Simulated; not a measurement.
# F6TiZn, PBE with spin-orbit coupling: a self-consistent calculation at fixed positions

Program: an electronic-structure code (development build), plane waves with its own PAW datasets. The cell is a known structure type with other elements put in, at an estimated volume. It was generated, and needn't be a real material.

## Input

Lengths are in Å, energies in eV and positions fractional. Keys for the starting density, mixing and convergence are left out.

```yaml
crystal:
  lattice:
    - [2.4692548, 4.27686837, 0.0]
    - [-2.4692548, 4.27686837, 0.0]
    - [0.0, -2.85124592, 4.55273628]
  atoms:
    - { symbol: F, position: [0.244, 0.624, 0.775] }
    - { symbol: F, position: [0.907, 0.244, 0.775] }
    - { symbol: F, position: [0.624, 0.907, 0.775] }
    - { symbol: F, position: [0.756, 0.376, 0.225] }
    - { symbol: F, position: [0.093, 0.756, 0.225] }
    - { symbol: F, position: [0.376, 0.093, 0.225] }
    - { symbol: Ti, position: [0.0, 0.0, 0.0], spin: 1, spin_axis: [0.0, -0.53077, 0.84751] }
    - { symbol: Zn, position: [0.5, 0.5, 0.5] }
kpoints:
  mp_grid: { grid: [5, 5, 4], shift: [0.5, 0.5, 0.5] }
magnetization:
  noncollinear: true
  spin_orbit: true
scf:
  occupations: { method: fermi_dirac, width: 0.05 }
hamiltonian:
  pseudopotentials: { kind: paw_fr }
  xc: pbe
basis:
  ecutwfc: 420
```

## Result

- Free energy: -10676.0462 eV per cell, -1334.5058 eV per atom (its zero depends on the PAW datasets)
- Energy extrapolated to zero smearing: -10676.0462 eV per cell
- Valence electrons: 66
- k-points at the start of the run: 50
- Spin: spinor wavefunctions, with every site's spin moment under 0.01 μB

Electrons near each atom are the smooth valence density's integral over a sphere (radii in Å: F 0.96, Ti 1.40, Zn 1.40). The spheres may overlap, only waves up to 11 Å⁻¹ are summed, and the values aren't ionic charges.

| Atom | Electrons |
|---|---|
| F 1 | 6.75 |
| F 2 | 6.75 |
| F 3 | 6.75 |
| F 4 | 6.75 |
| F 5 | 6.75 |
| F 6 | 6.75 |
| Ti 7 | 12.77 |
| Zn 8 | 11.32 |

Long-wave Fourier components of the smooth valence density, as its integral over the cell times exp(-iG·r), in electrons:

| h k l | d, Å | Re | Im |
|---|---|---|---|
| 0 0 1 | 4.553 | 5.18 | 0.00 |
| 0 1 0 | 4.082 | 1.08 | 0.00 |
| 1 0 0 | 4.082 | 1.08 | 0.00 |
| 1 1 -1 | 4.081 | 1.08 | 0.00 |
| 0 1 -1 | 3.625 | 20.3 | 0.00 |
| 1 0 -1 | 3.625 | 20.3 | 0.00 |
| 1 1 0 | 3.625 | 20.3 | 0.00 |
| 0 1 1 | 2.668 | 12.0 | 0.00 |
| 1 0 1 | 2.668 | 12.0 | 0.00 |
| 1 1 -2 | 2.668 | 12.0 | 0.00 |
| 1 -1 0 | 2.469 | -0.49 | 0.00 |
| 1 2 -1 | 2.469 | -0.49 | 0.00 |
| 2 1 -1 | 2.469 | -0.49 | 0.00 |
| 0 1 -2 | 2.302 | -2.27 | 0.00 |

This state isn't known to be the ground state.
